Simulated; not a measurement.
# Hg4Ag8S4I8, a composed functional: a self-consistent calculation at fixed positions

Program: an electronic-structure code (development build), plane waves with its own PAW datasets. The cell is a crystal's, with a point defect. It was generated, and needn't be a real material.

## Input

Lengths are in Å, energies in eV and positions fractional. Keys for the starting density, mixing and convergence are left out.

```yaml
crystal:
  lattice:
    - [-0.011482, 7.427376, 0.063383]
    - [6.849463, -3.724328, -0.03439]
    - [0.005539, -0.12054, -14.190351]
  atoms:
    - { symbol: Hg, position: [0.023879, 0.997356, 0.039555] }
    - { symbol: Hg, position: [0.02974, 0.000724, 0.526466] }
    - { symbol: Hg, position: [0.995242, 0.032592, 0.293731] }
    - { symbol: Hg, position: [0.992456, 0.99303, 0.793102] }
    - { symbol: Ag, position: [0.520061, 0.674796, 0.135441] }
    - { symbol: Ag, position: [0.475906, 0.630881, 0.619472] }
    - { symbol: Ag, position: [0.537889, 0.338493, 0.371819] }
    - { symbol: Ag, position: [0.465931, 0.27162, 0.86776] }
    - { symbol: S, position: [0.801756, 0.307175, 0.127344] }
    - { symbol: Ag, position: [0.795046, 0.3342, 0.60093] }
    - { symbol: Ag, position: [0.1633, 0.639786, 0.345954] }
    - { symbol: Ag, position: [0.151501, 0.669015, 0.882771] }
    - { symbol: I, position: [0.4128, 0.288986, 0.147814] }
    - { symbol: I, position: [0.448432, 0.310471, 0.655361] }
    - { symbol: I, position: [0.552907, 0.679378, 0.390889] }
    - { symbol: I, position: [0.590553, 0.71457, 0.910231] }
    - { symbol: I, position: [0.134722, 0.681307, 0.1674] }
    - { symbol: I, position: [0.159396, 0.733147, 0.639464] }
    - { symbol: I, position: [0.896908, 0.291228, 0.422269] }
    - { symbol: I, position: [0.835854, 0.28639, 0.905252] }
    - { symbol: Ag, position: [0.817856, 0.030828, 0.162743] }
    - { symbol: S, position: [0.796691, 0.030676, 0.659991] }
    - { symbol: S, position: [0.213415, 0.002311, 0.385666] }
    - { symbol: S, position: [0.230617, 0.014637, 0.914503] }
kpoints:
  mp_grid: { grid: [3, 3, 2], shift: [0.5, 0.5, 0.5] }
magnetization:
  spin_polarized: false
scf:
  occupations: { method: fermi_dirac }
  lower_state_search: "off"
hamiltonian:
  pseudopotentials: { kind: paw }
  xc: { exchange: { slater: 0.28, rpbe: 0.72 }, correlation: vwn5 }
basis:
  ecutwfc: 420
```

## Result

- Free energy: -179817.3059 eV per cell, -7492.3877 eV per atom (its zero depends on the PAW datasets)
- Energy extrapolated to zero smearing: -179817.2232 eV per cell
- Valence electrons: 392
- k-points at the start of the run: 9
- Spin: not polarised

Electrons near each atom are the smooth valence density's integral over a sphere (radii in Å: Hg 1.40, Ag 1.40, S 1.32, I 1.40). The spheres may overlap, only waves up to 11 Å⁻¹ are summed, and the values aren't ionic charges.

| Atom | Electrons |
|---|---|
| Hg 1 | 18.73 |
| Hg 2 | 18.53 |
| Hg 3 | 19.02 |
| Hg 4 | 18.60 |
| Ag 5 | 17.98 |
| Ag 6 | 18.06 |
| Ag 7 | 18.00 |
| Ag 8 | 18.33 |
| S 9 | 5.21 |
| Ag 10 | 18.08 |
| Ag 11 | 18.10 |
| Ag 12 | 17.93 |
| I 13 | 15.09 |
| I 14 | 15.26 |
| I 15 | 15.16 |
| I 16 | 15.10 |
| I 17 | 15.13 |
| I 18 | 15.13 |
| I 19 | 15.19 |
| I 20 | 15.15 |
| Ag 21 | 18.61 |
| S 22 | 5.24 |
| S 23 | 5.58 |
| S 24 | 5.86 |

Long-wave Fourier components of the smooth valence density, as the integral over the cell of the density times exp(-iG·r), in electrons:

| h k l | d, Å | Re | Im |
|---|---|---|---|
| 0 0 1 | 14.189 | -4.07 | -11.6 |
| 0 0 2 | 7.094 | -4.53 | 4.27 |
| 0 1 0 | 6.844 | 8.11 | -3.35 |
| 1 -1 0 | 6.536 | 39.5 | 4.38 |
| 1 0 0 | 6.519 | 22.7 | -2.91 |
| 0 1 1 | 6.166 | 29.2 | 5.51 |
| 0 1 -1 | 6.162 | 14.1 | 15.7 |
| 1 -1 -1 | 5.971 | -14.9 | 13.0 |
| 1 0 -1 | 5.957 | -2.07 | 5.71 |
| 1 -1 1 | 5.902 | 34.6 | -6.76 |
| 1 0 1 | 5.891 | 1.25 | -9.49 |
| 0 1 2 | 4.927 | 7.12 | -13.3 |
| 0 1 -2 | 4.924 | -12.2 | 0.08 |
| 1 -1 -2 | 4.844 | -19.5 | 14.9 |

This state isn't known to be the ground state.
